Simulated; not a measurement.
# Pd4Lu4Pb2, r2SCAN: a self-consistent calculation at fixed positions

Program: an electronic-structure code (development build), plane waves with its own PAW datasets. The cell is strained, with displaced atoms. It was generated, and needn't be a real material.

## Input

Lengths are in Å, energies in eV and positions fractional. Keys for the starting density, mixing and convergence are left out.

```yaml
crystal:
  lattice:
    - [7.521462, -0.098812, -0.142376]
    - [-0.098812, 7.912773, 0.288575]
    - [-0.065884, 0.133537, 3.54678]
  atoms:
    - { symbol: Pd, position: [0.381329, 0.875816, 0.969227] }
    - { symbol: Pd, position: [0.128192, 0.383193, 0.980168] }
    - { symbol: Pd, position: [0.63531, 0.135789, 0.019049] }
    - { symbol: Pd, position: [0.894869, 0.640494, 0.996967] }
    - { symbol: Lu, position: [0.178851, 0.675785, 0.503169] }
    - { symbol: Lu, position: [0.347729, 0.160756, 0.510518] }
    - { symbol: Lu, position: [0.842699, 0.341026, 0.535138] }
    - { symbol: Lu, position: [0.667843, 0.809598, 0.490179] }
    - { symbol: Pb, position: [0.986305, 0.010019, 0.973709] }
    - { symbol: Pb, position: [0.517989, 0.512618, 0.942889] }
kpoints:
  mp_grid: { grid: [3, 3, 5], shift: [0.0, 0.0, 0.0] }
magnetization:
  spin_polarized: false
scf:
  occupations: { method: fermi_dirac, width: 0.0586 }
  lower_state_search: "off"
hamiltonian:
  pseudopotentials: { kind: paw }
  xc: r2scan
basis:
  ecutwfc: 500
```

## Result

- Free energy: -110767.1735 eV per cell, -11076.7174 eV per atom (its zero depends on the PAW datasets)
- Energy extrapolated to zero smearing: -110767.1349 eV per cell
- Valence electrons: 200
- k-points at the start of the run: 23
- Spin: not polarised

Electrons near each atom are the smooth valence density's integral over a sphere (radii in Å: Pd 1.40, Lu 1.40, Pb 1.40). The spheres may overlap, only waves up to 11 Å⁻¹ are summed, and the values aren't ionic charges.

| Atom | Electrons |
|---|---|
| Pd 1 | 17.51 |
| Pd 2 | 17.45 |
| Pd 3 | 17.46 |
| Pd 4 | 17.52 |
| Lu 5 | 22.95 |
| Lu 6 | 22.88 |
| Lu 7 | 22.94 |
| Lu 8 | 22.94 |
| Pb 9 | 12.13 |
| Pb 10 | 12.17 |

Long-wave Fourier components of the smooth valence density, as its integral over the cell times exp(-iG·r), in electrons:

| h k l | d, Å | Re | Im |
|---|---|---|---|
| 0 1 0 | 7.895 | -2.35 | 4.28 |
| 1 0 0 | 7.516 | -0.53 | 1.58 |
| 1 -1 0 | 5.509 | -31.4 | -0.71 |
| 1 1 0 | 5.381 | -28.3 | -2.05 |
| 0 2 0 | 3.947 | -26.9 | -4.60 |
| 2 0 0 | 3.758 | -15.7 | 3.41 |
| 0 0 1 | 3.538 | -5.31 | 12.0 |
| 1 -2 0 | 3.529 | 18.9 | -8.37 |
| 1 2 0 | 3.461 | -14.0 | 0.43 |
| 2 -1 0 | 3.425 | -19.4 | 9.34 |
| 2 1 0 | 3.363 | 20.3 | 3.53 |
| 0 1 1 | 3.321 | 4.61 | -6.37 |
| 1 0 -1 | 3.246 | 1.23 | 0.73 |
| 1 0 1 | 3.157 | 5.61 | 2.98 |

This state isn't known to be the ground state.
